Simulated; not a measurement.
# Am2O2Br2, LDA with spin-orbit coupling: a self-consistent calculation at fixed positions

Program: an electronic-structure code (development build), plane waves with its own PAW datasets. The cell is a known structure type with other elements put in, at an estimated volume. It was generated, and needn't be a real material.

## Input

Lengths are in Å, energies in eV and positions fractional. Keys for the starting density, mixing and convergence are left out.

```yaml
crystal:
  lattice:
    - [4.031895, 0.0, 0.0]
    - [0.0, 4.031895, 0.0]
    - [0.0, 0.0, 7.589626]
  atoms:
    - { symbol: Am, position: [0.0, 0.5, 0.16], spin: 6, spin_axis: [0.24448, 0.55968, 0.79183] }
    - { symbol: Am, position: [0.5, 0.0, 0.84], spin: 6, spin_axis: [0.24448, 0.55968, 0.79183] }
    - { symbol: O, position: [0.0, 0.0, 0.0] }
    - { symbol: O, position: [0.5, 0.5, 0.0] }
    - { symbol: Br, position: [0.0, 0.5, 0.64] }
    - { symbol: Br, position: [0.5, 0.0, 0.36] }
kpoints:
  mp_grid: { grid: [5, 5, 3], shift: [0.5, 0.5, 0.0] }
magnetization:
  noncollinear: true
  spin_orbit: true
scf:
  occupations: { method: gaussian, width: 0.0327 }
hamiltonian:
  pseudopotentials: { kind: paw_fr }
  xc: lda
basis:
  ecutwfc: 420
```

## Result

- Free energy: -37132.2874 eV per cell, -6188.7146 eV per atom (its zero depends on the PAW datasets)
- Energy extrapolated to zero smearing: -37132.2838 eV per cell
- Valence electrons: 60
- k-points at the start of the run: 38
- Spin: spinor wavefunctions
- Total spin moment of the cell: about (0.0, 0.0, 11.2) μB

Electrons near each atom are the smooth valence density's integral over a sphere (radii in Å: Am 1.40, O 0.95, Br 1.40). The spheres may overlap, only waves up to 11 Å⁻¹ are summed, and the values aren't ionic charges. The spin moments are the program's own, under a smooth weight round each atom that overlaps its neighbours', so an atom can show some of a neighbour's spin and they needn't add up to the total.

| Atom | Electrons | Spin moment (x, y, z), μB |
|---|---|---|
| Am 1 | 14.29 | -0.01, 0.01, 4.88 |
| Am 2 | 14.29 | -0.01, 0.01, 4.88 |
| O 3 | 5.67 | 0.00, 0.00, 0.18 |
| O 4 | 5.67 | 0.00, 0.00, 0.18 |
| Br 5 | 6.08 | 0.00, 0.00, 0.01 |
| Br 6 | 6.08 | 0.00, 0.00, 0.01 |

Long-wave Fourier components of the smooth valence density, as the integral over the cell of the density times exp(-iG·r), in electrons:

| h k l | d, Å | Re | Im |
|---|---|---|---|
| 0 0 1 | 7.590 | 19.7 | 0.00 |
| 0 0 2 | 3.795 | -0.46 | 0.00 |
| 0 1 1 | 3.561 | 0.00 | 11.3 |
| 0 1 -1 | 3.561 | 0.00 | -11.3 |
| 1 0 1 | 3.561 | 0.00 | -11.3 |
| 1 0 -1 | 3.561 | 0.00 | 11.3 |
| 1 1 0 | 2.851 | -12.7 | 0.00 |
| 1 -1 0 | 2.851 | -12.7 | 0.00 |
| 0 1 2 | 2.763 | 0.00 | 18.9 |
| 0 1 -2 | 2.763 | 0.00 | -18.9 |
| 1 0 2 | 2.763 | 0.00 | -18.9 |
| 1 0 -2 | 2.763 | 0.00 | 18.9 |
| 1 1 1 | 2.669 | 3.08 | 0.00 |
| 1 1 -1 | 2.669 | 3.08 | 0.00 |

This state isn't known to be the ground state. An open f shell has many self-consistent states, and a run often ends in a higher one.
